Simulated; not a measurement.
# Mg3Tl3Ce3, r2SCAN: a self-consistent calculation at fixed positions

Program: an electronic-structure code (development build), plane waves with its own PAW datasets. The cell is a slab in vacuum. It was generated, and needn't be a real material.

## Input

Lengths are in Å, energies in eV and positions fractional. Keys for the starting density, mixing and convergence are left out.

```yaml
crystal:
  lattice:
    - [7.761673, 0.0, 0.0]
    - [0.007569, -4.744349, 0.0]
    - [0.0, 0.0, 22.11303394]
  atoms:
    - { symbol: Mg, position: [0.817774, 0.495748, 0.38438868] }
    - { symbol: Mg, position: [0.677031, 0.514771, 0.61159761] }
    - { symbol: Mg, position: [0.322527, 0.500644, 0.54068421] }
    - { symbol: Tl, position: [0.447082, 0.997389, 0.61561132] }
    - { symbol: Tl, position: [0.951213, 0.482713, 0.51073074] }
    - { symbol: Tl, position: [0.432192, 0.489578, 0.40842592] }
    - { symbol: Ce, position: [0.644836, 0.984406, 0.48282096] }
    - { symbol: Ce, position: [0.017123, 0.010782, 0.61431375] }
    - { symbol: Ce, position: [0.169072, 0.999221, 0.43921315] }
kpoints:
  mp_grid: { grid: [3, 4, 1], shift: [0.0, 0.0, 0.0] }
magnetization:
  spin_polarized: false
scf:
  occupations: { method: methfessel_paxton, width: 0.0355 }
  lower_state_search: standard
hamiltonian:
  pseudopotentials: { kind: paw }
  xc: r2scan
efield:
  axis: 3
  dipole_correction: true
  amplitude: 0.144
basis:
  ecutwfc: 500
```

## Result

- Free energy: -59921.3457 eV per cell, -6657.9273 eV per atom (its zero depends on the PAW datasets)
- Energy extrapolated to zero smearing: -59921.3446 eV per cell
- Valence electrons: 105
- k-points at the start of the run: 7
- Spin: not polarised

Electrons near each atom are the smooth valence density's integral over a sphere (radii in Å: Mg 1.40, Tl 1.40, Ce 1.40). The spheres may overlap, only waves up to 11 Å⁻¹ are summed, and the values aren't ionic charges.

| Atom | Electrons |
|---|---|
| Mg 1 | 8.74 |
| Mg 2 | 8.82 |
| Mg 3 | 8.89 |
| Tl 4 | 11.37 |
| Tl 5 | 11.48 |
| Tl 6 | 11.41 |
| Ce 7 | 9.23 |
| Ce 8 | 9.22 |
| Ce 9 | 9.23 |

Long-wave Fourier components of the smooth valence density, as the integral over the cell of the density times exp(-iG·r), in electrons:

| h k l | d, Å | Re | Im |
|---|---|---|---|
| 0 0 1 | 22.113 | -89.1 | 6.74 |
| 0 0 2 | 11.056 | 50.2 | -8.21 |
| 1 0 0 | 7.762 | -6.46 | 1.33 |
| 0 0 3 | 7.371 | -7.86 | 3.35 |
| 1 0 1 | 7.324 | 4.76 | -1.85 |
| 1 0 -1 | 7.324 | 4.14 | 1.55 |
| 1 0 2 | 6.353 | 0.62 | -0.50 |
| 1 0 -2 | 6.353 | 0.66 | -4.49 |
| 0 0 4 | 5.528 | -19.4 | 4.16 |
| 1 0 3 | 5.345 | -7.29 | 4.05 |
| 1 0 -3 | 5.345 | -5.74 | 4.97 |
| 0 1 0 | 4.744 | -11.7 | -0.69 |
| 0 1 1 | 4.639 | 10.2 | 11.1 |
| 0 1 -1 | 4.639 | 11.4 | -9.84 |

This state isn't known to be the ground state. Spin polarisation was switched off, and a magnetic state may lie much lower.
